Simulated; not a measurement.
# Pt4Zn2Cd2Rh2P2S2, LDA +U: a self-consistent calculation at fixed positions

Program: an electronic-structure code (development build), plane waves with its own PAW datasets. The cell is a stack of two films. It was generated, and needn't be a real material.

## Input

Lengths are in Å, energies in eV and positions fractional. Keys for the starting density, mixing and convergence are left out.

```yaml
crystal:
  lattice:
    - [3.185319, -0.001608, 0.000193]
    - [0.853039, 6.827938, 0.012639]
    - [0.000631, 0.01909, 10.357084]
  atoms:
    - { symbol: Pt, position: [0.300265, 0.782686, 0.075273] }
    - { symbol: Pt, position: [0.255371, 0.802286, 0.353939] }
    - { symbol: Pt, position: [0.277002, 0.335896, 0.073192] }
    - { symbol: Pt, position: [0.235784, 0.338953, 0.333227] }
    - { symbol: Zn, position: [0.720269, 0.572208, 0.216953] }
    - { symbol: Zn, position: [0.769999, 0.550702, 0.486131] }
    - { symbol: Cd, position: [0.711887, 0.074804, 0.208855] }
    - { symbol: Cd, position: [0.717903, 0.069236, 0.503624] }
    - { symbol: Rh, position: [0.571246, 0.535648, 0.844947], spin: 1.0 }
    - { symbol: Rh, position: [0.821153, 0.095372, 0.715875], spin: 1.0 }
    - { symbol: P, position: [0.125988, 0.39923, 0.682981] }
    - { symbol: P, position: [0.275639, 0.246518, 0.889202] }
    - { symbol: S, position: [0.423148, 0.834824, 0.678317] }
    - { symbol: S, position: [0.929954, 0.817456, 0.908423] }
kpoints:
  mp_grid: { grid: [6, 3, 2], shift: [0.5, 0.0, 0.5] }
magnetization:
  spin_polarized: true
scf:
  occupations: { method: fermi_dirac }
  lower_state_search: "off"
hamiltonian:
  pseudopotentials: { kind: paw }
  xc: lda
  hubbard:
    projectors: all-electron-ortho-atomic
    sites: [{ species: Rh, l: d, u_eff: 3.82 }]
basis:
  ecutwfc: 420
```

## Result

- Free energy: -87451.2365 eV per cell, -6246.5169 eV per atom (its zero depends on the PAW datasets)
- Energy extrapolated to zero smearing: -87451.1282 eV per cell
- Valence electrons: 192
- k-points at the start of the run: 18
- Spin: collinear, with every site's spin moment under 0.01 μB

Electrons near each atom are the smooth valence density's integral over a sphere (radii in Å: Pt 1.40, Zn 1.40, Cd 1.40, Rh 1.40, P 1.39, S 1.32). The spheres may overlap, only waves up to 11 Å⁻¹ are summed, and the values aren't ionic charges.

| Atom | Electrons |
|---|---|
| Pt 1 | 17.25 |
| Pt 2 | 16.95 |
| Pt 3 | 17.35 |
| Pt 4 | 17.10 |
| Zn 5 | 11.80 |
| Zn 6 | 11.31 |
| Cd 7 | 18.99 |
| Cd 8 | 19.09 |
| Rh 9 | 16.46 |
| Rh 10 | 16.72 |
| P 11 | 4.59 |
| P 12 | 5.39 |
| S 13 | 5.27 |
| S 14 | 5.59 |

Long-wave Fourier components of the smooth valence density, as its integral over the cell times exp(-iG·r), in electrons:

| h k l | d, Å | Re | Im |
|---|---|---|---|
| 0 0 1 | 10.357 | -2.20 | -29.9 |
| 0 1 0 | 6.828 | 3.30 | -6.92 |
| 0 1 1 | 5.710 | -13.6 | 6.94 |
| 0 1 -1 | 5.691 | -18.4 | 4.52 |
| 0 0 2 | 5.178 | -11.7 | 0.49 |
| 0 1 2 | 4.133 | -11.8 | -11.9 |
| 0 1 -2 | 4.119 | 5.16 | 26.7 |
| 0 0 3 | 3.452 | -11.9 | -15.4 |
| 0 2 0 | 3.414 | 9.03 | -10.8 |
| 0 2 1 | 3.246 | -4.26 | 29.6 |
| 0 2 -1 | 3.239 | -29.6 | -0.11 |
| 1 0 0 | 3.161 | -15.6 | 11.1 |
| 0 1 3 | 3.086 | 5.46 | 0.16 |
| 0 1 -3 | 3.076 | 1.93 | 1.90 |

This state isn't known to be the ground state.
